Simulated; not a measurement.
# YNaS2, revPBE: a self-consistent calculation at fixed positions

Program: an electronic-structure code (development build), plane waves with its own PAW datasets. The cell is strained, with displaced atoms. It was generated, and needn't be a real material.

## Input

Lengths are in Å, energies in eV and positions fractional. Keys for the starting density, mixing and convergence are left out.

```yaml
crystal:
  lattice:
    - [3.813866, 0.005338, -0.001413]
    - [-1.90231, 3.311901, 0.009063]
    - [-1.907754, 1.118323, 6.448964]
  atoms:
    - { symbol: "Y", position: [0.482609, 0.465, 0.488186] }
    - { symbol: Na, position: [0.0152, 0.983585, 0.982232] }
    - { symbol: S, position: [0.229723, 0.721135, 0.727624] }
    - { symbol: S, position: [0.769486, 0.221563, 0.283671] }
kpoints:
  mp_grid: { grid: [6, 6, 3], shift: [0.5, 0.5, 0.5] }
magnetization:
  spin_polarized: false
scf:
  occupations: { method: fermi_dirac }
  lower_state_search: "off"
hamiltonian:
  pseudopotentials: { kind: paw }
  xc: revpbe
basis:
  ecutwfc: 420
```

## Result

- Free energy: -7157.8927 eV per cell, -1789.4732 eV per atom (its zero depends on the PAW datasets)
- Energy extrapolated to zero smearing: -7157.8927 eV per cell
- Valence electrons: 32
- k-points at the start of the run: 54
- Spin: not polarised

Electrons near each atom are the smooth valence density's integral over a sphere (radii in Å: Y 1.40, Na 1.40, S 1.32). The spheres may overlap, only waves up to 11 Å⁻¹ are summed, and the values aren't ionic charges.

| Atom | Electrons |
|---|---|
| Y 1 | 9.05 |
| Na 2 | 8.33 |
| S 3 | 5.50 |
| S 4 | 5.56 |

Long-wave Fourier components of the smooth valence density, as its integral over the cell times exp(-iG·r), in electrons:

| h k l | d, Å | Re | Im |
|---|---|---|---|
| 0 0 1 | 6.445 | -2.63 | 0.35 |
| 0 1 0 | 3.264 | 1.24 | -0.56 |
| 1 0 0 | 3.263 | 1.94 | -1.28 |
| 1 -1 -1 | 3.256 | 1.25 | -1.10 |
| 0 0 2 | 3.223 | 6.63 | 2.79 |
| 0 1 1 | 3.140 | 6.20 | 2.23 |
| 1 0 -1 | 3.130 | 6.31 | -1.43 |
| 1 -1 0 | 3.122 | 6.42 | -0.92 |
| 1 0 1 | 2.733 | 15.3 | 0.80 |
| 1 -1 -2 | 2.731 | 14.8 | -4.28 |
| 0 1 -1 | 2.727 | 15.4 | 1.59 |
| 0 1 2 | 2.523 | 3.22 | 0.60 |
| 1 0 -2 | 2.512 | 2.50 | -1.71 |
| 1 -1 1 | 2.507 | 3.03 | -0.61 |

This state isn't known to be the ground state.
